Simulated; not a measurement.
# Na2Cl6In2, a composed functional: a self-consistent calculation at fixed positions

Program: an electronic-structure code (development build), plane waves with its own PAW datasets. The cell is a known structure type with other elements put in, at an estimated volume. It was generated, and needn't be a real material.

## Input

Lengths are in Å, energies in eV and positions fractional. Keys for the starting density, mixing and convergence are left out.

```yaml
crystal:
  lattice:
    - [6.938782, 0.0, 0.0]
    - [-3.469391, 6.009167, 0.0]
    - [0.0, 0.0, 5.889748]
  atoms:
    - { symbol: Na, position: [0.3333, 0.6667, 0.75] }
    - { symbol: Na, position: [0.6666, 0.3333, 0.25] }
    - { symbol: Cl, position: [0.164, 0.328, 0.25] }
    - { symbol: Cl, position: [0.836, 0.164, 0.75] }
    - { symbol: Cl, position: [0.672, 0.836, 0.25] }
    - { symbol: Cl, position: [0.836, 0.672, 0.75] }
    - { symbol: Cl, position: [0.164, 0.836, 0.25] }
    - { symbol: Cl, position: [0.328, 0.164, 0.75] }
    - { symbol: In, position: [0.0, 0.0, 0.0] }
    - { symbol: In, position: [0.0, 0.0, 0.5] }
kpoints:
  mp_grid: { grid: [3, 3, 3], shift: [0.0, 0.0, 0.5] }
magnetization:
  spin_polarized: false
scf:
  occupations: { method: fermi_dirac, width: 0.0122 }
  lower_state_search: "off"
hamiltonian:
  pseudopotentials: { kind: paw }
  xc: { exchange: r2scan, correlation: pbe }
basis:
  ecutwfc: 500
```

## Result

- Free energy: -20711.9503 eV per cell, -2071.1950 eV per atom (its zero depends on the PAW datasets)
- Energy extrapolated to zero smearing: -20711.9464 eV per cell
- Valence electrons: 86
- k-points at the start of the run: 8
- Spin: not polarised

Electrons near each atom are the smooth valence density's integral over a sphere (radii in Å: Na 1.40, Cl 1.28, In 1.40). The spheres may overlap, only waves up to 11 Å⁻¹ are summed, and the values aren't ionic charges.

| Atom | Electrons |
|---|---|
| Na 1 | 8.07 |
| Na 2 | 8.07 |
| Cl 3 | 6.35 |
| Cl 4 | 6.35 |
| Cl 5 | 6.35 |
| Cl 6 | 6.35 |
| Cl 7 | 6.35 |
| Cl 8 | 6.35 |
| In 9 | 11.79 |
| In 10 | 11.79 |

Long-wave Fourier components of the smooth valence density, as its integral over the cell times exp(-iG·r), in electrons:

| h k l | d, Å | Re | Im |
|---|---|---|---|
| 0 1 0 | 6.009 | 20.6 | 0.00 |
| 1 0 0 | 6.009 | 20.6 | 0.00 |
| 1 -1 0 | 6.009 | 20.6 | 0.00 |
| 0 1 1 | 4.206 | -4.40 | 0.00 |
| 0 1 -1 | 4.206 | 4.40 | 0.00 |
| 1 0 1 | 4.206 | 4.40 | 0.00 |
| 1 0 -1 | 4.206 | -4.40 | 0.00 |
| 1 -1 1 | 4.206 | -4.40 | 0.00 |
| 1 -1 -1 | 4.206 | 4.40 | 0.00 |
| 1 1 0 | 3.469 | 22.4 | 0.00 |
| 1 -2 0 | 3.469 | 22.4 | 0.00 |
| 2 -1 0 | 3.469 | 22.4 | 0.01 |
| 0 2 0 | 3.005 | -2.05 | 0.00 |
| 2 0 0 | 3.005 | -2.04 | 0.00 |

This state isn't known to be the ground state.
